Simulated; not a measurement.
# Nb4Hf6Ga6, r2SCAN: a self-consistent calculation at fixed positions

Program: an electronic-structure code (development build), plane waves with its own PAW datasets. The cell is a slab in vacuum. It was generated, and needn't be a real material.

## Input

Lengths are in Å, energies in eV and positions fractional. Keys for the starting density, mixing and convergence are left out.

```yaml
crystal:
  lattice:
    - [9.556665, 0.0, 0.0]
    - [3.188473, -7.189197, 0.0]
    - [0.0, 0.0, 20.88502603]
  atoms:
    - { symbol: Nb, position: [0.122756, 0.435734, 0.50841873] }
    - { symbol: Nb, position: [0.521666, 0.737652, 0.47583634] }
    - { symbol: Nb, position: [0.321097, 0.842236, 0.57565281] }
    - { symbol: Nb, position: [0.315645, 0.34539, 0.40699016] }
    - { symbol: Hf, position: [0.161202, 0.793941, 0.43972554] }
    - { symbol: Hf, position: [0.968019, 0.139779, 0.54019837] }
    - { symbol: Hf, position: [0.629302, 0.425863, 0.59226949] }
    - { symbol: Hf, position: [0.671325, 0.282468, 0.4422238] }
    - { symbol: Hf, position: [0.486056, 0.144478, 0.54460993] }
    - { symbol: Hf, position: [0.820577, 0.838562, 0.49133288] }
    - { symbol: Ga, position: [0.390835, 0.495035, 0.51228552] }
    - { symbol: Ga, position: [0.58674, 0.011694, 0.41299762] }
    - { symbol: Ga, position: [0.623573, 0.805161, 0.59300984] }
    - { symbol: Ga, position: [0.062945, 0.772562, 0.56972874] }
    - { symbol: Ga, position: [0.25712, 0.076807, 0.4693747] }
    - { symbol: Ga, position: [0.816681, 0.475839, 0.49242182] }
kpoints:
  mp_grid: { grid: [2, 3, 1], shift: [0.0, 0.5, 0.0] }
magnetization:
  spin_polarized: false
scf:
  occupations: { method: fermi_dirac }
  lower_state_search: "off"
hamiltonian:
  pseudopotentials: { kind: paw }
  xc: r2scan
efield:
  axis: 3
  dipole_correction: true
  amplitude: 0.198
basis:
  ecutwfc: 500
```

## Result

- Free energy: -135380.8063 eV per cell, -8461.3004 eV per atom (its zero depends on the PAW datasets)
- Energy extrapolated to zero smearing: -135380.5059 eV per cell
- Valence electrons: 286
- k-points at the start of the run: 4
- Spin: not polarised

Electrons near each atom are the smooth valence density's integral over a sphere (radii in Å: Nb 1.40, Hf 1.40, Ga 1.40). The spheres may overlap, only waves up to 11 Å⁻¹ are summed, and the values aren't ionic charges.

| Atom | Electrons |
|---|---|
| Nb 1 | 11.16 |
| Nb 2 | 11.20 |
| Nb 3 | 11.16 |
| Nb 4 | 11.17 |
| Hf 5 | 23.70 |
| Hf 6 | 23.82 |
| Hf 7 | 23.78 |
| Hf 8 | 23.84 |
| Hf 9 | 23.87 |
| Hf 10 | 23.82 |
| Ga 11 | 12.43 |
| Ga 12 | 12.17 |
| Ga 13 | 12.07 |
| Ga 14 | 12.16 |
| Ga 15 | 12.26 |
| Ga 16 | 12.31 |

Long-wave Fourier components of the smooth valence density, as its integral over the cell times exp(-iG·r), in electrons:

| h k l | d, Å | Re | Im |
|---|---|---|---|
| 0 0 1 | 20.885 | -264 | 8.82 |
| 0 0 2 | 10.443 | 206 | -14.1 |
| 1 0 0 | 8.736 | -31.6 | 16.7 |
| 1 0 1 | 8.059 | 15.1 | -19.0 |
| 1 0 -1 | 8.059 | 35.1 | -11.1 |
| 0 1 0 | 7.189 | 16.0 | -6.17 |
| 1 1 0 | 7.154 | 31.1 | 18.7 |
| 0 0 3 | 6.962 | -129 | 13.7 |
| 0 1 1 | 6.798 | -19.3 | 0.92 |
| 0 1 -1 | 6.798 | -12.2 | 10.6 |
| 1 1 1 | 6.768 | -11.7 | -11.7 |
| 1 1 -1 | 6.768 | -43.3 | -23.1 |
| 1 0 2 | 6.700 | 6.85 | 16.6 |
| 1 0 -2 | 6.700 | -23.7 | 4.72 |

This state isn't known to be the ground state.
